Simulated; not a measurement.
# Si2Ag2Ba, PBE with spin-orbit coupling: a self-consistent calculation at fixed positions

Program: an electronic-structure code (development build), plane waves with its own PAW datasets. The cell is a known structure type with other elements put in, then strained and with its atoms displaced. It was generated, and needn't be a real material.

## Input

Lengths are in Å, energies in eV and positions fractional. Keys for the starting density, mixing and convergence are left out.

```yaml
crystal:
  lattice:
    - [0.002054, 4.526259, 0.033597]
    - [4.406826, 0.002054, -0.05505]
    - [2.270298, 2.223963, -5.317388]
  atoms:
    - { symbol: Si, position: [0.368296, 0.444233, 0.203225] }
    - { symbol: Si, position: [0.598306, 0.579523, 0.768866] }
    - { symbol: Ag, position: [0.764789, 0.264254, 0.490256] }
    - { symbol: Ag, position: [0.233169, 0.735794, 0.545866] }
    - { symbol: Ba, position: [0.984463, 0.033904, 0.998297] }
kpoints:
  mp_grid: { grid: [4, 5, 4], shift: [0.5, 0.5, 0.0] }
magnetization:
  noncollinear: true
  spin_orbit: true
scf:
  occupations: { method: gaussian, width: 0.0232 }
hamiltonian:
  pseudopotentials: { kind: paw_fr }
  xc: pbe
basis:
  ecutwfc: 420
```

## Result

- Free energy: -22412.5540 eV per cell, -4482.5108 eV per atom (its zero depends on the PAW datasets)
- Energy extrapolated to zero smearing: -22412.5538 eV per cell
- Valence electrons: 56
- k-points at the start of the run: 40
- Spin: spinor wavefunctions, with every site's spin moment under 0.01 μB

Electrons near each atom are the smooth valence density's integral over a sphere (radii in Å: Si 1.40, Ag 1.40, Ba 1.40). The spheres may overlap, only waves up to 11 Å⁻¹ are summed, and the values aren't ionic charges.

| Atom | Electrons |
|---|---|
| Si 1 | 3.26 |
| Si 2 | 3.46 |
| Ag 3 | 18.13 |
| Ag 4 | 18.15 |
| Ba 5 | 7.46 |

Long-wave Fourier components of the smooth valence density, as its integral over the cell times exp(-iG·r), in electrons:

| h k l | d, Å | Re | Im |
|---|---|---|---|
| 0 0 1 | 5.305 | -24.3 | 3.85 |
| 1 0 0 | 4.186 | 5.35 | 0.22 |
| 1 0 1 | 4.141 | 4.41 | -0.29 |
| 0 1 1 | 4.105 | 0.31 | -0.83 |
| 0 1 0 | 4.034 | -1.13 | -0.86 |
| 1 1 1 | 3.159 | -19.9 | 2.73 |
| 1 -1 0 | 3.155 | -20.3 | 1.39 |
| 1 0 -1 | 2.807 | -2.66 | -0.49 |
| 0 1 2 | 2.792 | 9.98 | -1.85 |
| 1 0 2 | 2.767 | -2.25 | 1.81 |
| 1 -1 -1 | 2.746 | 25.6 | 3.59 |
| 0 1 -1 | 2.725 | 9.09 | 0.05 |
| 1 1 2 | 2.723 | 25.3 | -5.32 |
| 1 1 0 | 2.705 | 26.2 | -0.16 |

This state isn't known to be the ground state.
